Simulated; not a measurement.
# ZrB2Ag2, r2SCAN: a self-consistent calculation at fixed positions

Program: an electronic-structure code (development build), plane waves with its own PAW datasets. The cell is a known structure type with other elements put in, then strained and with its atoms displaced. It was generated, and needn't be a real material.

## Input

Lengths are in Å, energies in eV and positions fractional. Keys for the starting density, mixing and convergence are left out.

```yaml
crystal:
  lattice:
    - [0.004021, 3.716525, 0.000853]
    - [3.725487, 0.004021, -0.000797]
    - [1.865782, 1.859173, -4.800026]
  atoms:
    - { symbol: Zr, position: [0.026215, 0.049356, 0.968835] }
    - { symbol: B, position: [0.323646, 0.36825, 0.18305] }
    - { symbol: B, position: [0.529005, 0.601559, 0.752857] }
    - { symbol: Ag, position: [0.766161, 0.257075, 0.480149] }
    - { symbol: Ag, position: [0.231104, 0.719409, 0.484959] }
kpoints:
  mp_grid: { grid: [5, 5, 4], shift: [0.5, 0.0, 0.0] }
magnetization:
  spin_polarized: false
scf:
  occupations: { method: gaussian, width: 0.0531 }
  lower_state_search: "off"
hamiltonian:
  pseudopotentials: { kind: paw }
  xc: r2scan
basis:
  ecutwfc: 500
```

## Result

- Free energy: -19714.0870 eV per cell, -3942.8174 eV per atom (its zero depends on the PAW datasets)
- Energy extrapolated to zero smearing: -19714.0859 eV per cell
- Valence electrons: 56
- k-points at the start of the run: 51
- Spin: not polarised

Electrons near each atom are the smooth valence density's integral over a sphere (radii in Å: Zr 1.40, B 1.15, Ag 1.40). The spheres may overlap, only waves up to 11 Å⁻¹ are summed, and the values aren't ionic charges.

| Atom | Electrons |
|---|---|
| Zr 1 | 9.97 |
| B 2 | 2.77 |
| B 3 | 2.85 |
| Ag 4 | 18.70 |
| Ag 5 | 18.71 |

Long-wave Fourier components of the smooth valence density, as its integral over the cell times exp(-iG·r), in electrons:

| h k l | d, Å | Re | Im |
|---|---|---|---|
| 0 0 1 | 4.800 | -22.2 | -1.58 |
| 0 1 1 | 3.474 | 6.98 | -1.11 |
| 0 1 0 | 3.473 | 0.74 | -2.63 |
| 1 0 0 | 3.466 | 7.39 | -2.38 |
| 1 0 1 | 3.465 | 2.22 | -1.74 |
| 1 1 1 | 2.634 | -15.6 | -4.11 |
| 1 -1 0 | 2.628 | -15.8 | 3.00 |
| 0 1 2 | 2.428 | 3.21 | 0.13 |
| 0 1 -1 | 2.427 | 7.50 | -2.32 |
| 1 0 -1 | 2.425 | 2.16 | -1.11 |
| 1 0 2 | 2.424 | 6.40 | 1.97 |
| 0 0 2 | 2.400 | 22.8 | 5.53 |
| 1 1 0 | 2.309 | 23.1 | -0.11 |
| 1 1 2 | 2.309 | 22.8 | 5.76 |

This state isn't known to be the ground state.
